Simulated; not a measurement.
# NiSi3Cr4, PBE: a self-consistent calculation at fixed positions

Program: an electronic-structure code (development build), plane waves with its own PAW datasets. The cell is disordered. It was generated, and needn't be a real material.

## Input

Lengths are in Å, energies in eV and positions fractional. Keys for the starting density, mixing and convergence are left out.

```yaml
crystal:
  lattice:
    - [4.776132, 0.072419, 0.011692]
    - [-0.782984, 5.399572, 0.784269]
    - [-1.274911, -0.146132, 4.973071]
  atoms:
    - { symbol: Ni, position: [0.009702, 0.302845, 0.937785] }
    - { symbol: Si, position: [0.059118, 0.74548, 0.799261] }
    - { symbol: Cr, position: [0.880167, 0.384944, 0.406788] }
    - { symbol: Cr, position: [0.476473, 0.04552, 0.043919] }
    - { symbol: Cr, position: [0.594926, 0.943829, 0.586804] }
    - { symbol: Cr, position: [0.030828, 0.922375, 0.310088] }
    - { symbol: Si, position: [0.373401, 0.346166, 0.402668] }
    - { symbol: Si, position: [0.490275, 0.561137, 0.003314] }
kpoints:
  mp_grid: { grid: [4, 4, 4], shift: [0.5, 0.5, 0.5] }
magnetization:
  spin_polarized: false
scf:
  occupations: { method: fermi_dirac }
  lower_state_search: "off"
hamiltonian:
  pseudopotentials: { kind: paw }
  xc: pbe
basis:
  ecutwfc: 420
```

## Result

- Free energy: -21253.3450 eV per cell, -2656.6681 eV per atom (its zero depends on the PAW datasets)
- Energy extrapolated to zero smearing: -21253.1349 eV per cell
- Valence electrons: 86
- k-points at the start of the run: 32
- Spin: not polarised

Electrons near each atom are the smooth valence density's integral over a sphere (radii in Å: Ni 1.38, Si 1.40, Cr 1.40). The spheres may overlap, only waves up to 11 Å⁻¹ are summed, and the values aren't ionic charges.

| Atom | Electrons |
|---|---|
| Ni 1 | 17.58 |
| Si 2 | 3.40 |
| Cr 3 | 13.35 |
| Cr 4 | 13.19 |
| Cr 5 | 13.23 |
| Cr 6 | 13.17 |
| Si 7 | 3.51 |
| Si 8 | 3.41 |

Long-wave Fourier components of the smooth valence density, as its integral over the cell times exp(-iG·r), in electrons:

| h k l | d, Å | Re | Im |
|---|---|---|---|
| 0 1 0 | 5.429 | 15.3 | -15.6 |
| 0 0 1 | 4.943 | 3.00 | -7.70 |
| 1 0 0 | 4.609 | 12.8 | 6.88 |
| 0 1 1 | 3.892 | -0.15 | -15.9 |
| 1 0 -1 | 3.845 | 1.73 | -4.46 |
| 1 -1 0 | 3.691 | -19.6 | 10.4 |
| 0 1 -1 | 3.457 | -1.96 | -9.32 |
| 1 -1 -1 | 3.427 | 13.8 | 9.91 |
| 1 1 0 | 3.360 | -14.9 | -14.2 |
| 1 0 1 | 3.037 | 0.03 | -18.1 |
| 1 1 -1 | 2.911 | -8.21 | 4.99 |
| 0 2 0 | 2.715 | 9.38 | 24.9 |
| 1 1 1 | 2.662 | -6.11 | -16.8 |
| 1 -1 1 | 2.639 | -15.5 | 0.61 |

This state isn't known to be the ground state.
